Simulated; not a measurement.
# Pb4Pd2, a composed functional: a self-consistent calculation at fixed positions

Program: an electronic-structure code (development build), plane waves with its own PAW datasets. The cell is a known structure type with other elements put in, at an estimated volume. It was generated, and needn't be a real material.

## Input

Lengths are in Å, energies in eV and positions fractional. Keys for the starting density, mixing and convergence are left out.

```yaml
crystal:
  lattice:
    - [0.0, 0.0, 5.489111]
    - [3.554575, -3.554575, 2.744555]
    - [3.554575, 3.554575, -2.744555]
  atoms:
    - { symbol: Pb, position: [0.658, 0.5, 0.816] }
    - { symbol: Pb, position: [0.158, 0.184, 0.5] }
    - { symbol: Pb, position: [0.342, 0.5, 0.184] }
    - { symbol: Pb, position: [0.842, 0.816, 0.5] }
    - { symbol: Pd, position: [0.25, 0.0, 0.0] }
    - { symbol: Pd, position: [0.75, 0.0, 0.0] }
kpoints:
  mp_grid: { grid: [4, 4, 4], shift: [0.0, 0.5, 0.5] }
magnetization:
  spin_polarized: false
scf:
  occupations: { method: fermi_dirac }
  lower_state_search: "off"
hamiltonian:
  pseudopotentials: { kind: paw }
  xc: { exchange: rpbe, correlation: lyp }
basis:
  ecutwfc: 420
```

## Result

- Free energy: -61580.2260 eV per cell, -10263.3710 eV per atom (its zero depends on the PAW datasets)
- Energy extrapolated to zero smearing: -61580.1776 eV per cell
- Valence electrons: 92
- k-points at the start of the run: 11
- Spin: not polarised

Electrons near each atom are the smooth valence density's integral over a sphere (radii in Å: Pb 1.40, Pd 1.40). The spheres may overlap, only waves up to 11 Å⁻¹ are summed, and the values aren't ionic charges.

| Atom | Electrons |
|---|---|
| Pb 1 | 12.06 |
| Pb 2 | 12.06 |
| Pb 3 | 12.06 |
| Pb 4 | 12.06 |
| Pd 5 | 17.31 |
| Pd 6 | 17.31 |

Long-wave Fourier components of the smooth valence density, as its integral over the cell times exp(-iG·r), in electrons:

| h k l | d, Å | Re | Im |
|---|---|---|---|
| 0 0 1 | 5.027 | 17.7 | 0.00 |
| 0 1 0 | 5.027 | 17.7 | 0.00 |
| 0 1 1 | 3.555 | 12.2 | 0.00 |
| 0 1 -1 | 3.555 | 12.2 | 0.00 |
| 1 0 1 | 2.751 | -20.8 | 0.00 |
| 1 0 -2 | 2.751 | 20.8 | 0.00 |
| 1 1 1 | 2.751 | 20.8 | 0.00 |
| 1 1 -2 | 2.751 | -20.8 | 0.00 |
| 1 2 0 | 2.751 | -20.8 | 0.00 |
| 1 2 -1 | 2.751 | 20.8 | 0.00 |
| 1 -1 0 | 2.751 | 20.8 | 0.00 |
| 1 -1 -1 | 2.751 | -20.8 | 0.00 |
| 2 1 -1 | 2.745 | 5.44 | 0.00 |
| 0 0 2 | 2.514 | 23.8 | 0.00 |

This state isn't known to be the ground state.
